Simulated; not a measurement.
# Lu2Br4, r2SCAN: a self-consistent calculation at fixed positions

Program: an electronic-structure code (development build), plane waves with its own PAW datasets. The cell is a known structure type with other elements put in, then strained and with its atoms displaced. It was generated, and needn't be a real material.

## Input

Lengths are in Å, energies in eV and positions fractional. Keys for the starting density, mixing and convergence are left out.

```yaml
crystal:
  lattice:
    - [0.008605, 4.601727, 4.609537]
    - [4.610189, 0.002408, 4.615734]
    - [4.617057, 4.614793, -0.004461]
  atoms:
    - { symbol: Lu, position: [0.371872, 0.387058, 0.367375] }
    - { symbol: Lu, position: [0.629247, 0.643424, 0.591594] }
    - { symbol: Br, position: [0.987489, 0.010018, 0.016636] }
    - { symbol: Br, position: [0.512169, 0.985315, 0.019498] }
    - { symbol: Br, position: [0.019723, 0.01519, 0.472246] }
    - { symbol: Br, position: [0.999586, 0.479076, 0.005951] }
kpoints:
  mp_grid: { grid: [4, 4, 4], shift: [0.0, 0.0, 0.5] }
magnetization:
  spin_polarized: false
scf:
  occupations: { method: fermi_dirac, width: 0.0285 }
  lower_state_search: "off"
hamiltonian:
  pseudopotentials: { kind: paw }
  xc: r2scan
basis:
  ecutwfc: 500
```

## Result

- Free energy: -40658.1243 eV per cell, -6776.3541 eV per atom (its zero depends on the PAW datasets)
- Energy extrapolated to zero smearing: -40658.1072 eV per cell
- Valence electrons: 78
- k-points at the start of the run: 32
- Spin: not polarised

Electrons near each atom are the smooth valence density's integral over a sphere (radii in Å: Lu 1.40, Br 1.40). The spheres may overlap, only waves up to 11 Å⁻¹ are summed, and the values aren't ionic charges.

| Atom | Electrons |
|---|---|
| Lu 1 | 22.42 |
| Lu 2 | 22.42 |
| Br 3 | 6.01 |
| Br 4 | 6.00 |
| Br 5 | 6.00 |
| Br 6 | 6.00 |

Long-wave Fourier components of the smooth valence density, as its integral over the cell times exp(-iG·r), in electrons:

| h k l | d, Å | Re | Im |
|---|---|---|---|
| 0 0 1 | 5.333 | -21.4 | -6.51 |
| 1 1 1 | 5.326 | 18.1 | 0.72 |
| 0 1 0 | 5.322 | -18.5 | 1.81 |
| 1 0 0 | 5.313 | -18.6 | 0.30 |
| 1 1 0 | 4.615 | -1.85 | -1.51 |
| 0 1 1 | 4.609 | 2.49 | -1.70 |
| 1 0 1 | 4.607 | 2.48 | 0.77 |
| 0 1 -1 | 3.264 | 34.7 | -6.74 |
| 1 1 2 | 3.264 | -34.9 | -5.31 |
| 1 2 1 | 3.262 | -35.5 | 3.11 |
| 1 0 -1 | 3.261 | 35.2 | -3.18 |
| 2 1 1 | 3.257 | -35.5 | -1.31 |
| 1 -1 0 | 3.253 | 35.4 | 4.61 |
| 1 1 -1 | 2.784 | -24.3 | 5.02 |

This state isn't known to be the ground state.
